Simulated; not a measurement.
# Co2O2Br2, r2SCAN0: a self-consistent calculation at fixed positions

Program: an electronic-structure code (development build), plane waves with its own PAW datasets. The cell is a known structure type with other elements put in, at an estimated volume. It was generated, and needn't be a real material.

## Input

Lengths are in Å, energies in eV and positions fractional. Keys for the starting density, mixing and convergence are left out.

```yaml
crystal:
  lattice:
    - [3.706476, 0.0, 0.0]
    - [0.0, 3.318646, 0.0]
    - [0.0, 0.0, 8.272069]
  atoms:
    - { symbol: Co, position: [0.25, 0.25, 0.104], spin: 3.0 }
    - { symbol: Co, position: [0.75, 0.75, 0.896], spin: 3.0 }
    - { symbol: O, position: [0.25, 0.75, 0.963], spin: 0.0 }
    - { symbol: O, position: [0.75, 0.25, 0.037], spin: 0.0 }
    - { symbol: Br, position: [0.25, 0.75, 0.328], spin: 0.0 }
    - { symbol: Br, position: [0.75, 0.25, 0.672], spin: 0.0 }
kpoints:
  mp_grid: { grid: [5, 5, 2], shift: [0, 0, 0] }
magnetization:
  spin_polarized: true
scf:
  occupations: { method: fermi_dirac }
hamiltonian:
  pseudopotentials: { kind: paw }
  xc: r2scan0
basis:
  ecutwfc: 500
```

## Result

- Free energy: -16979.6335 eV per cell, -2829.9389 eV per atom (its zero depends on the PAW datasets)
- Energy extrapolated to zero smearing: -16979.6335 eV per cell
- Valence electrons: 60
- k-points at the start of the run: 18
- Spin: collinear
- Total spin moment of the cell: about 8.0 μB

Electrons near each atom are the smooth valence density's integral over a sphere (radii in Å: Co 1.39, O 0.95, Br 1.40). The spheres may overlap, only waves up to 11 Å⁻¹ are summed, and the values aren't ionic charges. The spin moments are the program's own, from other spheres that don't overlap.

| Atom | Electrons | Spin moment, μB |
|---|---|---|
| Co 1 | 16.69 | 3.08 |
| Co 2 | 16.69 | 3.08 |
| O 3 | 5.82 | 0.45 |
| O 4 | 5.82 | 0.45 |
| Br 5 | 6.16 | 0.23 |
| Br 6 | 6.16 | 0.23 |

Long-wave Fourier components of the smooth valence density, as its integral over the cell times exp(-iG·r), in electrons:

| h k l | d, Å | Re | Im |
|---|---|---|---|
| 0 0 1 | 8.272 | 30.9 | 0.00 |
| 0 0 2 | 4.136 | 11.6 | 0.00 |
| 1 0 1 | 3.382 | -19.7 | 0.00 |
| 1 0 -1 | 3.382 | 19.7 | 0.00 |
| 0 1 1 | 3.080 | -11.8 | 0.00 |
| 0 1 -1 | 3.080 | 11.8 | 0.00 |
| 1 0 2 | 2.760 | -15.0 | 0.00 |
| 1 0 -2 | 2.760 | 15.0 | 0.00 |
| 0 0 3 | 2.757 | 2.42 | 0.00 |
| 0 1 2 | 2.588 | -28.9 | 0.00 |
| 0 1 -2 | 2.588 | 28.9 | 0.00 |
| 1 1 0 | 2.472 | -10.6 | 0.00 |
| 1 -1 0 | 2.472 | 10.6 | 0.00 |
| 1 1 1 | 2.369 | -11.2 | 0.06 |

This state isn't known to be the ground state. A hybrid can settle in a wrong state on a partly filled d or f shell, so these values are doubtful.
